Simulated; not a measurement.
# Ti2Cd2, a composed functional: a self-consistent calculation at fixed positions

Program: an electronic-structure code (development build), plane waves with its own PAW datasets. The cell is strained, with displaced atoms. It was generated, and needn't be a real material.

## Input

Lengths are in Å, energies in eV and positions fractional. Keys for the starting density, mixing and convergence are left out.

```yaml
crystal:
  lattice:
    - [2.898367, 0.036579, -0.001203]
    - [0.036579, 2.979436, 0.039128]
    - [-0.00371, 0.120645, 8.712574]
  atoms:
    - { symbol: Ti, position: [0.006378, 0.422141, 0.613215] }
    - { symbol: Ti, position: [0.464324, 0.064868, 0.399559] }
    - { symbol: Cd, position: [0.989929, 0.494569, 0.123659] }
    - { symbol: Cd, position: [0.528565, 0.935011, 0.889342] }
kpoints:
  mp_grid: { grid: [4, 4, 1], shift: [0, 0, 0] }
magnetization:
  spin_polarized: false
scf:
  occupations: { method: fermi_dirac }
hamiltonian:
  pseudopotentials: { kind: paw }
  xc: { preset: r2scan0, exx: 0.191 }
basis:
  ecutwfc: 500
```

## Result

The hybrid ran on the mesh above. Its free energy and density were then corrected to a 6×6×2 mesh, by adding the change that an r2SCAN run showed between the two meshes.

- Free energy: -21542.0901 eV per cell, -5385.5225 eV per atom (its zero depends on the PAW datasets)
- Valence electrons: 64
- k-points at the start of the run: 10
- Spin: not polarised

Electrons near each atom are the smooth valence density's integral over a sphere (radii in Å: Ti 1.40, Cd 1.40). The spheres may overlap, only waves up to 11 Å⁻¹ are summed, and the values aren't ionic charges.

| Atom | Electrons |
|---|---|
| Ti 1 | 10.83 |
| Ti 2 | 10.83 |
| Cd 3 | 18.91 |
| Cd 4 | 18.90 |

Long-wave Fourier components of the smooth valence density, as its integral over the cell times exp(-iG·r), in electrons:

| h k l | d, Å | Re | Im |
|---|---|---|---|
| 0 0 1 | 8.710 | 10.5 | -0.44 |
| 0 0 2 | 4.355 | 7.50 | -0.61 |
| 0 1 0 | 2.978 | -0.84 | -1.36 |
| 0 0 3 | 2.903 | -9.83 | 1.23 |
| 1 0 0 | 2.898 | 0.36 | 1.35 |
| 0 1 1 | 2.841 | -3.72 | 17.4 |
| 0 1 -1 | 2.795 | 2.49 | -0.76 |
| 1 0 -1 | 2.751 | 1.23 | 12.4 |
| 1 0 1 | 2.748 | -1.94 | -4.99 |
| 0 1 2 | 2.490 | -2.85 | 32.3 |
| 0 1 -2 | 2.428 | 7.90 | -32.3 |
| 1 0 -2 | 2.414 | -2.40 | 33.3 |
| 1 0 2 | 2.411 | -2.93 | -33.4 |
| 0 0 4 | 2.178 | -28.9 | 4.74 |

This state isn't known to be the ground state.
